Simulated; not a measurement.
# Bi2Te3Pt5Sr, a composed functional: a self-consistent calculation at fixed positions

Program: an electronic-structure code (development build), plane waves with its own PAW datasets. The cell is a stack of two films. It was generated, and needn't be a real material.

## Input

Lengths are in Å, energies in eV and positions fractional. Keys for the starting density, mixing and convergence are left out.

```yaml
crystal:
  lattice:
    - [5.095085, 0.006923, -0.041102]
    - [-2.541547, 4.221974, 0.050475]
    - [-0.117626, 0.098884, 14.073481]
  atoms:
    - { symbol: Bi, position: [0.408457, 0.211272, 0.409556] }
    - { symbol: Bi, position: [0.731009, 0.868243, 0.174021] }
    - { symbol: Te, position: [0.069445, 0.537471, 0.297826] }
    - { symbol: Te, position: [0.411216, 0.218605, 0.073602] }
    - { symbol: Te, position: [0.735723, 0.873587, 0.510812] }
    - { symbol: Pt, position: [0.14064, 0.481652, 0.693749] }
    - { symbol: Pt, position: [0.139961, 0.992771, 0.695278] }
    - { symbol: Pt, position: [0.651653, 0.008222, 0.687058] }
    - { symbol: Pt, position: [0.960999, 0.145343, 0.88651] }
    - { symbol: Pt, position: [0.293919, 0.815826, 0.888219] }
    - { symbol: Sr, position: [0.639276, 0.490005, 0.881954] }
kpoints:
  mp_grid: { grid: [4, 4, 2], shift: [0.5, 0.5, 0.0] }
magnetization:
  spin_polarized: false
scf:
  occupations: { method: fermi_dirac }
  lower_state_search: "off"
hamiltonian:
  pseudopotentials: { kind: paw }
  xc: { exchange: slater, correlation: lda }
basis:
  ecutwfc: 420
```

## Result

- Free energy: -109319.6944 eV per cell, -9938.1540 eV per atom (its zero depends on the PAW datasets)
- Energy extrapolated to zero smearing: -109319.5226 eV per cell
- Valence electrons: 178
- k-points at the start of the run: 16
- Spin: not polarised

Electrons near each atom are the smooth valence density's integral over a sphere (radii in Å: Bi 1.40, Te 1.40, Pt 1.40, Sr 1.40). The spheres may overlap, only waves up to 11 Å⁻¹ are summed, and the values aren't ionic charges.

| Atom | Electrons |
|---|---|
| Bi 1 | 12.67 |
| Bi 2 | 12.65 |
| Te 3 | 14.01 |
| Te 4 | 14.03 |
| Te 5 | 13.99 |
| Pt 6 | 17.22 |
| Pt 7 | 17.15 |
| Pt 8 | 17.20 |
| Pt 9 | 16.87 |
| Pt 10 | 16.86 |
| Sr 11 | 8.31 |

Long-wave Fourier components of the smooth valence density, as its integral over the cell times exp(-iG·r), in electrons:

| h k l | d, Å | Re | Im |
|---|---|---|---|
| 0 0 1 | 14.071 | 3.25 | 37.2 |
| 0 0 2 | 7.035 | -21.8 | 4.02 |
| 0 0 3 | 4.690 | 9.35 | -1.11 |
| 1 0 0 | 4.369 | 4.68 | -9.98 |
| 1 -1 0 | 4.357 | -1.62 | 15.4 |
| 0 1 0 | 4.225 | 30.0 | -3.28 |
| 1 -1 -1 | 4.188 | 14.9 | -0.10 |
| 1 0 -1 | 4.180 | -13.3 | -19.9 |
| 1 0 1 | 4.164 | 7.30 | 5.11 |
| 1 -1 1 | 4.137 | -16.0 | -15.4 |
| 0 1 1 | 4.062 | -1.79 | 14.3 |
| 0 1 -1 | 4.031 | 0.08 | -25.9 |
| 1 -1 -2 | 3.740 | 11.8 | -2.77 |
| 1 0 -2 | 3.723 | -35.2 | 3.16 |

This state isn't known to be the ground state.
